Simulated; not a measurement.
# Ag2Se4Al2, a composed functional: a self-consistent calculation at fixed positions

Program: an electronic-structure code (development build), plane waves with its own PAW datasets. The cell is a crystal's, with a point defect. It was generated, and needn't be a real material. It carries a charge of +1 e.

## Input

Lengths are in Å, energies in eV and positions fractional. Keys for the starting density, mixing and convergence are left out.

```yaml
crystal:
  lattice:
    - [-0.000101, 6.120627, -0.000713]
    - [6.120554, -0.000101, -0.000615]
    - [3.060782, 3.060907, -5.525135]
  atoms:
    - { symbol: Ag, position: [0.994923, 0.998131, 0.008339] }
    - { symbol: Ag, position: [0.767225, 0.269154, 0.48763] }
    - { symbol: Se, position: [0.365771, 0.390201, 0.74414] }
    - { symbol: Se, position: [0.597893, 0.108555, 0.280477] }
    - { symbol: Al, position: [0.878624, 0.856582, 0.739033] }
    - { symbol: Se, position: [0.141932, 0.642785, 0.262825] }
    - { symbol: Al, position: [0.510002, 0.508047, 0.992503] }
    - { symbol: Se, position: [0.275939, 0.766381, 0.493338] }
kpoints:
  mp_grid: { grid: [4, 4, 3], shift: [0.0, 0.0, 0.0] }
magnetization:
  spin_polarized: false
scf:
  occupations: { method: fermi_dirac, width: 0.0396 }
  lower_state_search: "off"
hamiltonian:
  pseudopotentials: { kind: paw }
  xc: { exchange: r2scan, correlation: pbe }
total_charge: 1
basis:
  ecutwfc: 500
```

## Result

- Free energy: -38204.0550 eV per cell, -4775.5069 eV per atom (its zero depends on the PAW datasets)
- Energy extrapolated to zero smearing: -38204.0442 eV per cell
- Valence electrons: 107
- k-points at the start of the run: 26
- Spin: not polarised

Electrons near each atom are the smooth valence density's integral over a sphere (radii in Å: Ag 1.40, Se 1.40, Al 1.40). The spheres may overlap, only waves up to 11 Å⁻¹ are summed, and the values aren't ionic charges.

| Atom | Electrons |
|---|---|
| Ag 1 | 17.99 |
| Ag 2 | 18.02 |
| Se 3 | 15.01 |
| Se 4 | 15.09 |
| Al 5 | 1.90 |
| Se 6 | 15.03 |
| Al 7 | 1.83 |
| Se 8 | 15.11 |

Long-wave Fourier components of the smooth valence density, as the integral over the cell of the density times exp(-iG·r), in electrons:

| h k l | d, Å | Re | Im |
|---|---|---|---|
| 0 0 1 | 5.524 | -16.5 | -14.6 |
| 1 0 1 | 5.355 | 23.9 | -9.02 |
| 0 1 1 | 5.354 | 23.4 | -8.46 |
| 0 1 0 | 5.354 | 6.68 | -7.79 |
| 1 0 0 | 5.354 | 3.73 | -8.57 |
| 1 -1 0 | 4.328 | -23.5 | 1.83 |
| 1 1 1 | 4.328 | 0.05 | 1.98 |
| 1 1 2 | 3.407 | 34.4 | -38.9 |
| 1 -1 1 | 3.407 | 39.8 | 36.2 |
| 1 -1 -1 | 3.407 | 44.8 | -36.5 |
| 1 1 0 | 3.406 | 38.6 | 29.3 |
| 1 0 2 | 3.156 | 17.9 | 9.76 |
| 0 1 2 | 3.156 | 21.0 | 3.90 |
| 0 1 -1 | 3.155 | 4.22 | 13.7 |

This state isn't known to be the ground state.
